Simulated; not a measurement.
# Gd4C4B3, a composed functional: a self-consistent calculation at fixed positions

Program: an electronic-structure code (development build), plane waves with its own PAW datasets. The cell is a slab in vacuum. It was generated, and needn't be a real material.

## Input

Lengths are in Å, energies in eV and positions fractional. Keys for the starting density, mixing and convergence are left out.

```yaml
crystal:
  lattice:
    - [3.710068, 0.0, 0.0]
    - [0.028833, -3.698071, 0.0]
    - [0.0, 0.0, 21.904963]
  atoms:
    - { symbol: Gd, position: [0.100886, 0.852338, 0.307914] }
    - { symbol: Gd, position: [0.636338, 0.847581, 0.468139] }
    - { symbol: Gd, position: [0.570402, 0.362082, 0.197514] }
    - { symbol: Gd, position: [0.662076, 0.541176, 0.050092] }
    - { symbol: C, position: [0.045548, 0.856016, 0.186236] }
    - { symbol: C, position: [0.181706, 0.042724, 0.061015] }
    - { symbol: C, position: [0.579841, 0.339582, 0.298381] }
    - { symbol: C, position: [0.140563, 0.355773, 0.475328] }
    - { symbol: B, position: [0.116227, 0.952615, 0.122089] }
    - { symbol: B, position: [0.597756, 0.328467, 0.362557] }
    - { symbol: B, position: [0.120784, 0.352909, 0.412151] }
kpoints:
  mp_grid: { grid: [5, 5, 1], shift: [0.5, 0.0, 0.0] }
magnetization:
  spin_polarized: false
scf:
  occupations: { method: fermi_dirac }
  lower_state_search: "off"
hamiltonian:
  pseudopotentials: { kind: paw }
  xc: { exchange: { pbe: 0.45, slater: 0.55 }, correlation: pbe }
basis:
  ecutwfc: 420
```

## Result

- Free energy: -38114.0491 eV per cell, -3464.9136 eV per atom (its zero depends on the PAW datasets)
- Energy extrapolated to zero smearing: -38112.4661 eV per cell
- Valence electrons: 97
- k-points at the start of the run: 13
- Spin: not polarised

Electrons near each atom are the smooth valence density's integral over a sphere (radii in Å: Gd 1.40, C 1.06, B 1.15). The spheres may overlap, only waves up to 11 Å⁻¹ are summed, and the values aren't ionic charges.

| Atom | Electrons |
|---|---|
| Gd 1 | 15.86 |
| Gd 2 | 15.82 |
| Gd 3 | 16.01 |
| Gd 4 | 15.84 |
| C 5 | 3.83 |
| C 6 | 3.91 |
| C 7 | 4.05 |
| C 8 | 3.91 |
| B 9 | 3.75 |
| B 10 | 3.21 |
| B 11 | 3.27 |

Long-wave Fourier components of the smooth valence density, as the integral over the cell of the density times exp(-iG·r), in electrons:

| h k l | d, Å | Re | Im |
|---|---|---|---|
| 0 0 1 | 21.905 | -3.31 | -57.9 |
| 0 0 2 | 10.953 | 4.78 | -2.13 |
| 0 0 3 | 7.302 | -4.64 | -13.3 |
| 0 0 4 | 5.476 | 18.5 | -4.18 |
| 0 0 5 | 4.381 | -9.48 | -22.5 |
| 1 0 0 | 3.710 | -11.1 | 11.8 |
| 0 1 0 | 3.698 | -4.28 | 7.74 |
| 1 0 1 | 3.658 | -1.53 | 7.13 |
| 1 0 -1 | 3.658 | -5.26 | 0.09 |
| 0 0 6 | 3.651 | 13.8 | -0.76 |
| 0 1 1 | 3.647 | -13.9 | -5.53 |
| 0 1 -1 | 3.647 | -15.7 | -9.42 |
| 1 0 2 | 3.514 | -0.51 | 20.6 |
| 1 0 -2 | 3.514 | -13.9 | 3.84 |

This state isn't known to be the ground state. Spin polarisation was switched off, and a magnetic state may lie much lower.
